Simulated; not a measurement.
# BiRb2NaF6HSn3, PBE: a self-consistent calculation at fixed positions

Program: an electronic-structure code (development build), plane waves with its own PAW datasets. The cell is a stack of two films. It was generated, and needn't be a real material.

## Input

Lengths are in Å, energies in eV and positions fractional. Keys for the starting density, mixing and convergence are left out.

```yaml
crystal:
  lattice:
    - [6.276707, -0.022001, -0.076586]
    - [3.157407, -5.204888, -0.011565]
    - [-0.104415, -0.042077, 8.567697]
  atoms:
    - { symbol: Bi, position: [0.235948, 0.048632, 0.233846] }
    - { symbol: Rb, position: [0.608963, 0.294569, 0.382126] }
    - { symbol: Rb, position: [0.979083, 0.644561, 0.090943] }
    - { symbol: Na, position: [0.952172, 0.662559, 0.550773] }
    - { symbol: F, position: [0.430392, 0.201345, 0.070429] }
    - { symbol: F, position: [0.557977, 0.895591, 0.375558] }
    - { symbol: F, position: [0.118629, 0.872164, 0.375913] }
    - { symbol: F, position: [0.951095, 0.158797, 0.082667] }
    - { symbol: F, position: [0.125381, 0.303013, 0.407851] }
    - { symbol: F, position: [0.41575, 0.697268, 0.109917] }
    - { symbol: H, position: [0.816831, 0.5015, 0.827056] }
    - { symbol: Sn, position: [0.320628, 0.96698, 0.800374] }
    - { symbol: Sn, position: [0.814446, 0.992517, 0.813583] }
    - { symbol: Sn, position: [0.349978, 0.466224, 0.782351] }
kpoints:
  mp_grid: { grid: [4, 4, 2], shift: [0.0, 0.0, 0.0] }
magnetization:
  spin_polarized: false
scf:
  occupations: { method: fermi_dirac }
  lower_state_search: "off"
hamiltonian:
  pseudopotentials: { kind: paw }
  xc: pbe
basis:
  ecutwfc: 420
```

## Result

- Free energy: -43357.3699 eV per cell, -3096.9550 eV per atom (its zero depends on the PAW datasets)
- Energy extrapolated to zero smearing: -43357.3167 eV per cell
- Valence electrons: 127
- k-points at the start of the run: 20
- Spin: not polarised

Electrons near each atom are the smooth valence density's integral over a sphere (radii in Å: Bi 1.40, Rb 1.40, Na 1.40, F 0.96, H 0.66, Sn 1.40). The spheres may overlap, only waves up to 11 Å⁻¹ are summed, and the values aren't ionic charges.

| Atom | Electrons |
|---|---|
| Bi 1 | 13.30 |
| Rb 2 | 7.47 |
| Rb 3 | 7.52 |
| Na 4 | 8.35 |
| F 5 | 6.67 |
| F 6 | 6.74 |
| F 7 | 6.75 |
| F 8 | 6.75 |
| F 9 | 6.77 |
| F 10 | 6.70 |
| H 11 | 0.51 |
| Sn 12 | 12.04 |
| Sn 13 | 12.19 |
| Sn 14 | 12.19 |

Long-wave Fourier components of the smooth valence density, as its integral over the cell times exp(-iG·r), in electrons:

| h k l | d, Å | Re | Im |
|---|---|---|---|
| 0 0 1 | 8.565 | 8.20 | -6.94 |
| 1 1 0 | 5.389 | -2.23 | 3.65 |
| 1 0 0 | 5.354 | 1.18 | -23.3 |
| 0 1 0 | 5.194 | 22.3 | -0.51 |
| 1 0 -1 | 4.594 | 0.59 | -0.40 |
| 1 1 -1 | 4.594 | 28.9 | -5.48 |
| 1 1 1 | 4.529 | -12.9 | 2.13 |
| 1 0 1 | 4.487 | -12.9 | -7.35 |
| 0 1 1 | 4.461 | 0.02 | -10.6 |
| 0 1 -1 | 4.421 | 11.4 | 2.15 |
| 0 0 2 | 4.283 | -15.9 | 14.1 |
| 1 0 -2 | 3.388 | 11.2 | 21.7 |
| 1 1 -2 | 3.379 | -6.33 | 3.91 |
| 1 1 2 | 3.327 | -10.5 | 9.45 |

This state isn't known to be the ground state.
